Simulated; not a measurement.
# F6CdTi, PBE with spin-orbit coupling: a self-consistent calculation at fixed positions

Program: an electronic-structure code (development build), plane waves with its own PAW datasets. The cell is a known structure type with other elements put in, at an estimated volume. It was generated, and needn't be a real material.

## Input

Lengths are in Å, energies in eV and positions fractional. Keys for the starting density, mixing and convergence are left out.

```yaml
crystal:
  lattice:
    - [5.12326928, 0.0, 0.0]
    - [-2.56163464, 4.43688408, 0.0]
    - [0.0, -2.95791943, 4.60171601]
  atoms:
    - { symbol: F, position: [0.421, 0.23, 0.249] }
    - { symbol: F, position: [0.019, 0.44, 0.249] }
    - { symbol: F, position: [0.809, 0.828, 0.249] }
    - { symbol: F, position: [0.579, 0.77, 0.751] }
    - { symbol: F, position: [0.981, 0.56, 0.751] }
    - { symbol: F, position: [0.191, 0.172, 0.751] }
    - { symbol: Cd, position: [0.5, 0.0, 0.5] }
    - { symbol: Ti, position: [0.0, 0.0, 0.0], spin: 1, spin_axis: [0.0, -0.54072, 0.84121] }
kpoints:
  mp_grid: { grid: [4, 5, 4], shift: [0.5, 0.5, 0.0] }
magnetization:
  noncollinear: true
  spin_orbit: true
scf:
  occupations: { method: fermi_dirac }
hamiltonian:
  pseudopotentials: { kind: paw_fr }
  xc: pbe
basis:
  ecutwfc: 420
```

## Result

- Free energy: -15613.0748 eV per cell, -1951.6344 eV per atom (its zero depends on the PAW datasets)
- Energy extrapolated to zero smearing: -15613.0748 eV per cell
- Valence electrons: 74
- k-points at the start of the run: 40
- Spin: spinor wavefunctions, with every site's spin moment under 0.01 μB

Electrons near each atom are the smooth valence density's integral over a sphere (radii in Å: F 0.96, Cd 1.40, Ti 1.40). The spheres may overlap, only waves up to 11 Å⁻¹ are summed, and the values aren't ionic charges.

| Atom | Electrons |
|---|---|
| F 1 | 6.67 |
| F 2 | 6.67 |
| F 3 | 6.67 |
| F 4 | 6.67 |
| F 5 | 6.67 |
| F 6 | 6.67 |
| Cd 7 | 18.40 |
| Ti 8 | 11.51 |

Long-wave Fourier components of the smooth valence density, as its integral over the cell times exp(-iG·r), in electrons:

| h k l | d, Å | Re | Im |
|---|---|---|---|
| 0 0 1 | 4.602 | -7.08 | 0.00 |
| 0 1 -1 | 4.224 | -1.23 | 0.00 |
| 1 0 0 | 4.224 | -1.23 | 0.00 |
| 1 -1 0 | 4.224 | -1.23 | 0.00 |
| 0 1 0 | 3.732 | 19.1 | 0.00 |
| 1 0 -1 | 3.732 | 19.1 | 0.00 |
| 1 -1 1 | 3.732 | 19.1 | 0.00 |
| 1 0 1 | 2.724 | 22.6 | 0.00 |
| 1 -1 -1 | 2.724 | 22.6 | 0.00 |
| 0 1 -2 | 2.724 | 22.6 | 0.00 |
| 1 1 -1 | 2.562 | 5.02 | 0.00 |
| 1 -2 1 | 2.562 | 5.02 | 0.00 |
| 2 -1 0 | 2.562 | 5.02 | 0.00 |
| 0 1 1 | 2.344 | -9.93 | 0.00 |

This state isn't known to be the ground state.
